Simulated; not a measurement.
# O3BaZr, a composed functional: a self-consistent calculation at fixed positions

Program: an electronic-structure code (development build), plane waves with its own PAW datasets. The cell is strained, with displaced atoms. It was generated, and needn't be a real material.

## Input

Lengths are in Å, energies in eV and positions fractional. Keys for the starting density, mixing and convergence are left out.

```yaml
crystal:
  lattice:
    - [4.158643, 0.00522, -0.015421]
    - [0.00522, 4.249836, 0.014213]
    - [-0.015421, 0.014213, 4.192587]
  atoms:
    - { symbol: O, position: [0.024662, 0.522076, 0.481735] }
    - { symbol: O, position: [0.486151, 0.000549, 0.51269] }
    - { symbol: O, position: [0.487582, 0.477441, 0.988143] }
    - { symbol: Ba, position: [0.993078, 0.019706, 0.01314] }
    - { symbol: Zr, position: [0.52711, 0.51248, 0.478143] }
kpoints:
  mp_grid: { grid: [3, 3, 3], shift: [0, 0, 0] }
magnetization:
  spin_polarized: false
scf:
  occupations: { method: fermi_dirac, width: 0.0279 }
hamiltonian:
  pseudopotentials: { kind: paw }
  xc:
    exchange: pbe
    correlation: pbe
    exx: { coeff: 0.17, omega: 0.129 }
basis:
  ecutwfc: 420
```

## Result

The hybrid ran on the mesh above. Its free energy and density were then corrected to a 4×4×4 mesh, by adding the change that a PBE run showed between the two meshes.

- Free energy: -11849.0640 eV per cell, -2369.8128 eV per atom (its zero depends on the PAW datasets)
- Valence electrons: 40
- k-points at the start of the run: 14
- Spin: not polarised

Electrons near each atom are the smooth valence density's integral over a sphere (radii in Å: O 0.95, Ba 1.40, Zr 1.40). The spheres may overlap, only waves up to 11 Å⁻¹ are summed, and the values aren't ionic charges.

| Atom | Electrons |
|---|---|
| O 1 | 5.76 |
| O 2 | 5.73 |
| O 3 | 5.75 |
| Ba 4 | 7.37 |
| Zr 5 | 10.37 |

Long-wave Fourier components of the smooth valence density, as its integral over the cell times exp(-iG·r), in electrons:

| h k l | d, Å | Re | Im |
|---|---|---|---|
| 0 1 0 | 4.250 | -7.63 | -0.10 |
| 0 0 1 | 4.192 | -7.61 | -1.32 |
| 1 0 0 | 4.159 | -7.61 | -0.15 |
| 0 1 1 | 2.995 | 4.69 | -1.07 |
| 1 1 0 | 2.976 | 4.51 | 0.24 |
| 0 1 -1 | 2.974 | 4.34 | -3.20 |
| 1 -1 0 | 2.969 | 4.51 | -0.60 |
| 1 0 -1 | 2.963 | 4.35 | 0.62 |
| 1 0 1 | 2.942 | 4.53 | -0.79 |
| 1 -1 -1 | 2.434 | 9.17 | 1.16 |
| 1 1 -1 | 2.427 | 9.13 | 1.36 |
| 1 1 1 | 2.426 | 8.98 | 0.61 |
| 1 -1 1 | 2.411 | 9.09 | 0.43 |
| 0 2 0 | 2.125 | 14.5 | -0.86 |

This state isn't known to be the ground state.
